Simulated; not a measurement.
# Tb4Si4, PBE: a self-consistent calculation at fixed positions

Program: an electronic-structure code (development build), plane waves with its own PAW datasets. The cell is a known structure type with other elements put in, at an estimated volume. It was generated, and needn't be a real material.

## Input

Lengths are in Å, energies in eV and positions fractional. Keys for the starting density, mixing and convergence are left out.

```yaml
crystal:
  lattice:
    - [6.283449, 0.0, 0.0]
    - [0.0, 3.641874, 0.0]
    - [0.0, 0.0, 7.098319]
  atoms:
    - { symbol: Tb, position: [0.50059, 0.7513, 0.20348] }
    - { symbol: Tb, position: [0.00059, 0.7487, 0.29652] }
    - { symbol: Tb, position: [0.49941, 0.2487, 0.79652] }
    - { symbol: Tb, position: [0.99941, 0.2513, 0.70348] }
    - { symbol: Si, position: [0.3172, 0.245, 0.4377] }
    - { symbol: Si, position: [0.8172, 0.255, 0.0623] }
    - { symbol: Si, position: [0.6828, 0.755, 0.5623] }
    - { symbol: Si, position: [0.1828, 0.745, 0.9377] }
kpoints:
  mp_grid: { grid: [3, 5, 3], shift: [0.5, 0.5, 0.0] }
magnetization:
  spin_polarized: false
scf:
  occupations: { method: methfessel_paxton, width: 0.2263 }
  lower_state_search: "off"
hamiltonian:
  pseudopotentials: { kind: paw }
  xc: pbe
basis:
  ecutwfc: 420
```

## Result

- Free energy: -42296.8001 eV per cell, -5287.1000 eV per atom (its zero depends on the PAW datasets)
- Energy extrapolated to zero smearing: -42296.6422 eV per cell
- Valence electrons: 92
- k-points at the start of the run: 16
- Spin: not polarised

Electrons near each atom are the smooth valence density's integral over a sphere (radii in Å: Tb 1.40, Si 1.40). The spheres may overlap, only waves up to 11 Å⁻¹ are summed, and the values aren't ionic charges.

| Atom | Electrons |
|---|---|
| Tb 1 | 17.16 |
| Tb 2 | 17.16 |
| Tb 3 | 17.16 |
| Tb 4 | 17.16 |
| Si 5 | 3.42 |
| Si 6 | 3.42 |
| Si 7 | 3.42 |
| Si 8 | 3.42 |

Long-wave Fourier components of the smooth valence density, as its integral over the cell times exp(-iG·r), in electrons:

| h k l | d, Å | Re | Im |
|---|---|---|---|
| 1 0 1 | 4.705 | -13.7 | 0.00 |
| 1 0 -1 | 4.705 | -13.7 | 0.00 |
| 0 0 2 | 3.549 | -39.1 | 0.00 |
| 0 1 1 | 3.240 | 45.0 | 0.00 |
| 0 1 -1 | 3.240 | -45.1 | 0.00 |
| 1 1 0 | 3.151 | -0.46 | 0.00 |
| 1 -1 0 | 3.151 | -0.46 | 0.00 |
| 2 0 0 | 3.142 | 44.7 | 0.00 |
| 1 0 2 | 3.090 | 3.10 | 0.00 |
| 1 0 -2 | 3.090 | -3.10 | 0.00 |
| 1 1 1 | 2.880 | 3.19 | 0.00 |
| 1 1 -1 | 2.880 | 3.30 | 0.00 |
| 1 -1 1 | 2.880 | -3.30 | 0.00 |
| 1 -1 -1 | 2.880 | -3.19 | 0.00 |

This state isn't known to be the ground state.
